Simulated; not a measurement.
# In4, PBE: a self-consistent calculation at fixed positions

Program: an electronic-structure code (development build), plane waves with its own PAW datasets. The cell is strained, with displaced atoms. It was generated, and needn't be a real material.

## Input

Lengths are in Å, energies in eV and positions fractional. Keys for the starting density, mixing and convergence are left out.

```yaml
crystal:
  lattice:
    - [-2.255423, 6.940612, 2.337847]
    - [2.36469, 2.237548, 7.326988]
    - [2.251402, 2.349522, -2.441922]
  atoms:
    - { symbol: In, position: [0.985335, 0.002106, 0.943548] }
    - { symbol: In, position: [0.571136, 0.525595, 0.875872] }
    - { symbol: In, position: [0.572275, 0.974889, 0.401762] }
    - { symbol: In, position: [0.034306, 0.469283, 0.435865] }
kpoints:
  mp_grid: { grid: [3, 3, 5], shift: [0.5, 0.5, 0.0] }
magnetization:
  spin_polarized: false
scf:
  occupations: { method: cold, width: 0.2962 }
  lower_state_search: "off"
hamiltonian:
  pseudopotentials: { kind: paw }
  xc: pbe
basis:
  ecutwfc: 420
```

## Result

- Free energy: -22388.9709 eV per cell, -5597.2427 eV per atom (its zero depends on the PAW datasets)
- Energy extrapolated to zero smearing: -22388.9742 eV per cell
- Valence electrons: 52
- k-points at the start of the run: 23
- Spin: not polarised

Electrons near each atom are the smooth valence density's integral over a sphere (radii in Å: In 1.40). The spheres may overlap, only waves up to 11 Å⁻¹ are summed, and the values aren't ionic charges.

| Atom | Electrons |
|---|---|
| In 1 | 11.21 |
| In 2 | 11.21 |
| In 3 | 11.21 |
| In 4 | 11.21 |

Long-wave Fourier components of the smooth valence density, as its integral over the cell times exp(-iG·r), in electrons:

| h k l | d, Å | Re | Im |
|---|---|---|---|
| 0 1 0 | 6.744 | 0.22 | 1.28 |
| 1 1 0 | 6.655 | -1.58 | -2.02 |
| 1 0 0 | 6.510 | 1.93 | 8.45 |
| 1 2 0 | 3.906 | 2.50 | 9.72 |
| 0 1 -1 | 3.904 | 3.87 | 6.22 |
| 1 0 1 | 3.823 | -0.35 | 0.74 |
| 1 -1 0 | 3.818 | 1.96 | 7.13 |
| 2 1 0 | 3.770 | 2.24 | 5.27 |
| 0 0 1 | 3.760 | -0.78 | 0.70 |
| 1 -1 1 | 3.404 | 31.3 | 7.62 |
| 0 2 0 | 3.372 | 31.5 | 2.84 |
| 2 2 0 | 3.328 | 25.7 | -11.3 |
| 1 1 -1 | 3.295 | 21.5 | -19.9 |
| 2 0 0 | 3.255 | 25.1 | -14.4 |

This state isn't known to be the ground state.
